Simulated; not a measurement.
# Ge4Ca2Re4, a composed functional: a self-consistent calculation at fixed positions

Program: an electronic-structure code (development build), plane waves with its own PAW datasets. The cell is a known structure type with other elements put in, at an estimated volume. It was generated, and needn't be a real material.

## Input

Lengths are in Å, energies in eV and positions fractional. Keys for the starting density, mixing and convergence are left out.

```yaml
crystal:
  lattice:
    - [4.251764, 0.0, 0.0]
    - [0.0, 4.251764, 0.0]
    - [0.0, 0.0, 10.491916]
  atoms:
    - { symbol: Ge, position: [0.25, 0.25, 0.368] }
    - { symbol: Ge, position: [0.75, 0.75, 0.632] }
    - { symbol: Ca, position: [0.25, 0.25, 0.749] }
    - { symbol: Ca, position: [0.75, 0.75, 0.251] }
    - { symbol: Re, position: [0.25, 0.25, 0.108] }
    - { symbol: Re, position: [0.75, 0.75, 0.892] }
    - { symbol: Ge, position: [0.75, 0.25, 0.0] }
    - { symbol: Ge, position: [0.25, 0.75, 0.0] }
    - { symbol: Re, position: [0.75, 0.25, 0.5] }
    - { symbol: Re, position: [0.25, 0.75, 0.5] }
kpoints:
  mp_grid: { grid: [4, 4, 2], shift: [0.0, 0.0, 0.5] }
magnetization:
  spin_polarized: false
scf:
  occupations: { method: gaussian, width: 0.0334 }
  lower_state_search: "off"
hamiltonian:
  pseudopotentials: { kind: paw }
  xc: { exchange: r2scan, correlation: pbe }
basis:
  ecutwfc: 500
```

## Result

- Free energy: -64365.0430 eV per cell, -6436.5043 eV per atom (its zero depends on the PAW datasets)
- Energy extrapolated to zero smearing: -64365.0428 eV per cell
- Valence electrons: 136
- k-points at the start of the run: 6
- Spin: not polarised

Electrons near each atom are the smooth valence density's integral over a sphere (radii in Å: Ge 1.40, Ca 1.40, Re 1.40). The spheres may overlap, only waves up to 11 Å⁻¹ are summed, and the values aren't ionic charges.

| Atom | Electrons |
|---|---|
| Ge 1 | 13.42 |
| Ge 2 | 13.42 |
| Ca 3 | 8.39 |
| Ca 4 | 8.39 |
| Re 5 | 13.98 |
| Re 6 | 13.98 |
| Ge 7 | 13.70 |
| Ge 8 | 13.70 |
| Re 9 | 13.67 |
| Re 10 | 13.67 |

Long-wave Fourier components of the smooth valence density, as its integral over the cell times exp(-iG·r), in electrons:

| h k l | d, Å | Re | Im |
|---|---|---|---|
| 0 0 1 | 10.492 | 2.34 | 0.00 |
| 0 0 2 | 5.246 | 35.9 | 0.00 |
| 0 1 1 | 3.941 | -16.0 | 0.00 |
| 0 1 -1 | 3.941 | 16.0 | 0.00 |
| 1 0 1 | 3.941 | -16.0 | 0.00 |
| 1 0 -1 | 3.941 | 16.0 | 0.00 |
| 0 0 3 | 3.497 | 10.4 | 0.00 |
| 0 1 2 | 3.303 | 2.28 | 0.00 |
| 0 1 -2 | 3.303 | -2.28 | 0.00 |
| 1 0 2 | 3.303 | 2.28 | 0.00 |
| 1 0 -2 | 3.303 | -2.28 | 0.00 |
| 1 1 0 | 3.006 | -11.2 | 0.00 |
| 1 -1 0 | 3.006 | 11.2 | 0.00 |
| 1 1 1 | 2.890 | 3.72 | 0.00 |

This state isn't known to be the ground state.
